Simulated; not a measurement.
# Cs2Hg2Cl6, PBE: a self-consistent calculation at fixed positions

Program: an electronic-structure code (development build), plane waves with its own PAW datasets. The cell is a slab in vacuum. It was generated, and needn't be a real material.

## Input

Lengths are in Å, energies in eV and positions fractional. Keys for the starting density, mixing and convergence are left out.

```yaml
crystal:
  lattice:
    - [5.460106, 0.0, 0.0]
    - [-0.017697, -5.473124, 0.0]
    - [0.0, 0.0, 26.04018475]
  atoms:
    - { symbol: Cs, position: [0.996543, 0.997326, 0.3419868] }
    - { symbol: Cs, position: [0.00993, 0.999349, 0.55204157] }
    - { symbol: Hg, position: [0.491971, 0.489146, 0.44664961] }
    - { symbol: Hg, position: [0.523358, 0.502924, 0.6580132] }
    - { symbol: Cl, position: [0.503371, 0.003159, 0.44580059] }
    - { symbol: Cl, position: [0.510742, 0.999565, 0.65740773] }
    - { symbol: Cl, position: [0.014015, 0.4925, 0.44671031] }
    - { symbol: Cl, position: [0.017385, 0.500572, 0.65692139] }
    - { symbol: Cl, position: [0.504212, 0.515024, 0.34262869] }
    - { symbol: Cl, position: [0.511719, 0.516355, 0.55223429] }
kpoints:
  mp_grid: { grid: [4, 4, 1], shift: [0.5, 0.5, 0.0] }
magnetization:
  spin_polarized: false
scf:
  occupations: { method: fermi_dirac }
hamiltonian:
  pseudopotentials: { kind: paw }
  xc: pbe
basis:
  ecutwfc: 420
efield:
  axis: 3
  dipole_correction: true
```

## Result

- Free energy: -45456.4297 eV per cell, -4545.6430 eV per atom (its zero depends on the PAW datasets)
- Energy extrapolated to zero smearing: -45456.4185 eV per cell
- Valence electrons: 100
- k-points at the start of the run: 8
- Spin: not polarised

Electrons near each atom are the smooth valence density's integral over a sphere (radii in Å: Cs 1.40, Hg 1.40, Cl 1.28). The spheres may overlap, only waves up to 11 Å⁻¹ are summed, and the values aren't ionic charges.

| Atom | Electrons |
|---|---|
| Cs 1 | 6.66 |
| Cs 2 | 6.67 |
| Hg 3 | 18.35 |
| Hg 4 | 18.30 |
| Cl 5 | 6.17 |
| Cl 6 | 6.12 |
| Cl 7 | 6.17 |
| Cl 8 | 6.12 |
| Cl 9 | 6.15 |
| Cl 10 | 6.15 |

Long-wave Fourier components of the smooth valence density, as the integral over the cell of the density times exp(-iG·r), in electrons:

| h k l | d, Å | Re | Im |
|---|---|---|---|
| 0 0 1 | 26.040 | -73.9 | 8.99 |
| 0 0 2 | 13.020 | 18.6 | -4.94 |
| 0 0 3 | 8.680 | 20.5 | -12.2 |
| 0 0 4 | 6.510 | -19.3 | 29.1 |
| 0 1 0 | 5.473 | -33.0 | 0.08 |
| 1 0 0 | 5.460 | -33.0 | 1.31 |
| 0 1 1 | 5.356 | 24.1 | -8.22 |
| 0 1 -1 | 5.356 | 25.0 | 8.86 |
| 1 0 1 | 5.344 | 22.4 | -8.57 |
| 1 0 -1 | 5.344 | 26.5 | 8.09 |
| 0 0 5 | 5.208 | -5.61 | -32.0 |
| 0 1 2 | 5.045 | -5.20 | 3.76 |
| 0 1 -2 | 5.045 | -7.26 | -5.94 |
| 1 0 2 | 5.035 | -3.68 | 2.65 |

This state isn't known to be the ground state.
